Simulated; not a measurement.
# Ga4Sr4Sn4, PBE: a self-consistent calculation at fixed positions

Program: an electronic-structure code (development build), plane waves with its own PAW datasets. The cell is strained, with displaced atoms. It was generated, and needn't be a real material.

## Input

Lengths are in Å, energies in eV and positions fractional. Keys for the starting density, mixing and convergence are left out.

```yaml
crystal:
  lattice:
    - [4.372929, -0.002564, 0.005548]
    - [-2.188685, 3.794568, -0.002339]
    - [0.022749, 0.002062, 17.984096]
  atoms:
    - { symbol: Ga, position: [0.306304, 0.643163, 0.15609] }
    - { symbol: Ga, position: [0.645793, 0.305506, 0.651521] }
    - { symbol: Ga, position: [0.326833, 0.671522, 0.347673] }
    - { symbol: Ga, position: [0.637504, 0.347997, 0.831786] }
    - { symbol: Sr, position: [0.938621, 0.973552, 0.995807] }
    - { symbol: Sr, position: [0.974078, 0.996241, 0.499158] }
    - { symbol: Sn, position: [0.341244, 0.666527, 0.625218] }
    - { symbol: Sn, position: [0.664076, 0.318824, 0.113275] }
    - { symbol: Sn, position: [0.319028, 0.640696, 0.88166] }
    - { symbol: Sn, position: [0.671314, 0.39311, 0.387152] }
    - { symbol: Sr, position: [0.976589, 0.983626, 0.245475] }
    - { symbol: Sr, position: [0.006757, 0.96918, 0.754176] }
kpoints:
  mp_grid: { grid: [5, 5, 1], shift: [0.0, 0.0, 0.0] }
magnetization:
  spin_polarized: false
scf:
  occupations: { method: fermi_dirac }
  lower_state_search: "off"
hamiltonian:
  pseudopotentials: { kind: paw }
  xc: pbe
basis:
  ecutwfc: 420
```

## Result

- Free energy: -53409.9745 eV per cell, -4450.8312 eV per atom (its zero depends on the PAW datasets)
- Energy extrapolated to zero smearing: -53409.9111 eV per cell
- Valence electrons: 148
- k-points at the start of the run: 13
- Spin: not polarised

Electrons near each atom are the smooth valence density's integral over a sphere (radii in Å: Ga 1.40, Sr 1.40, Sn 1.40). The spheres may overlap, only waves up to 11 Å⁻¹ are summed, and the values aren't ionic charges.

| Atom | Electrons |
|---|---|
| Ga 1 | 12.21 |
| Ga 2 | 12.24 |
| Ga 3 | 12.19 |
| Ga 4 | 12.24 |
| Sr 5 | 8.08 |
| Sr 6 | 8.10 |
| Sn 7 | 12.54 |
| Sn 8 | 12.50 |
| Sn 9 | 12.50 |
| Sn 10 | 12.51 |
| Sr 11 | 8.19 |
| Sr 12 | 8.28 |

Long-wave Fourier components of the smooth valence density, as its integral over the cell times exp(-iG·r), in electrons:

| h k l | d, Å | Re | Im |
|---|---|---|---|
| 0 0 1 | 17.984 | -0.46 | 1.79 |
| 0 0 2 | 8.992 | -14.4 | -0.40 |
| 0 0 3 | 5.995 | -0.95 | -4.40 |
| 0 0 4 | 4.496 | -44.4 | 0.73 |
| 0 1 0 | 3.793 | -20.2 | 3.00 |
| 1 -1 0 | 3.791 | -11.9 | -0.54 |
| 1 0 0 | 3.787 | -17.4 | 0.91 |
| 0 1 1 | 3.712 | 7.91 | 0.38 |
| 0 1 -1 | 3.711 | -7.46 | -2.17 |
| 1 -1 1 | 3.711 | 7.45 | 3.14 |
| 1 -1 -1 | 3.708 | -8.08 | 0.97 |
| 1 0 1 | 3.707 | -3.31 | -4.67 |
| 1 0 -1 | 3.704 | 6.32 | 3.37 |
| 0 0 5 | 3.597 | 6.35 | -2.31 |

This state isn't known to be the ground state.
